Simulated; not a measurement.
# La2Ge2Mg2, PBEsol: a self-consistent calculation at fixed positions

Program: an electronic-structure code (development build), plane waves with its own PAW datasets. The cell is a known structure type with other elements put in, at an estimated volume, with no exact symmetry. It was generated, and needn't be a real material.

## Input

Lengths are in Å, energies in eV and positions fractional. Keys for the starting density, mixing and convergence are left out.

```yaml
crystal:
  lattice:
    - [4.57903694, 0.00560968, 0.00255441]
    - [0.00560968, 4.44539022, -0.01359247]
    - [0.00421528, -0.02243273, 7.30805613]
  atoms:
    - { symbol: La, position: [0.751335, 0.244228, 0.497142] }
    - { symbol: La, position: [0.252939, 0.767044, 0.484776] }
    - { symbol: Ge, position: [0.232284, 0.267706, 0.760928] }
    - { symbol: Ge, position: [0.775831, 0.733506, 0.240866] }
    - { symbol: Mg, position: [0.295355, 0.265787, 0.183062] }
    - { symbol: Mg, position: [0.773941, 0.757431, 0.859558] }
kpoints:
  mp_grid: { grid: [4, 4, 3], shift: [0.0, 0.0, 0.5] }
magnetization:
  spin_polarized: false
scf:
  occupations: { method: gaussian, width: 0.206 }
  lower_state_search: "off"
hamiltonian:
  pseudopotentials: { kind: paw }
  xc: pbesol
basis:
  ecutwfc: 420
```

## Result

- Free energy: -24654.3045 eV per cell, -4109.0507 eV per atom (its zero depends on the PAW datasets)
- Energy extrapolated to zero smearing: -24654.2552 eV per cell
- Valence electrons: 70
- k-points at the start of the run: 26
- Spin: not polarised

Electrons near each atom are the smooth valence density's integral over a sphere (radii in Å: La 1.40, Ge 1.40, Mg 1.40). The spheres may overlap, only waves up to 11 Å⁻¹ are summed, and the values aren't ionic charges.

| Atom | Electrons |
|---|---|
| La 1 | 8.51 |
| La 2 | 8.52 |
| Ge 3 | 12.89 |
| Ge 4 | 13.05 |
| Mg 5 | 8.88 |
| Mg 6 | 8.75 |

Long-wave Fourier components of the smooth valence density, as its integral over the cell times exp(-iG·r), in electrons:

| h k l | d, Å | Re | Im |
|---|---|---|---|
| 0 0 1 | 7.308 | -6.89 | -2.35 |
| 1 0 0 | 4.579 | 2.07 | 0.14 |
| 0 1 0 | 4.445 | -1.97 | -0.01 |
| 1 0 1 | 3.882 | 8.63 | 4.11 |
| 1 0 -1 | 3.878 | -8.44 | -0.66 |
| 0 1 -1 | 3.808 | -10.2 | 0.89 |
| 0 1 1 | 3.788 | 8.02 | 2.58 |
| 0 0 2 | 3.654 | -17.3 | 3.34 |
| 1 1 0 | 3.193 | -25.1 | 4.30 |
| 1 -1 0 | 3.186 | 25.0 | -2.72 |
| 1 1 -1 | 2.930 | -17.5 | 2.10 |
| 1 -1 1 | 2.926 | 10.6 | -1.22 |
| 1 1 1 | 2.922 | -13.7 | 2.53 |
| 1 -1 -1 | 2.915 | 21.0 | -0.38 |

This state isn't known to be the ground state.
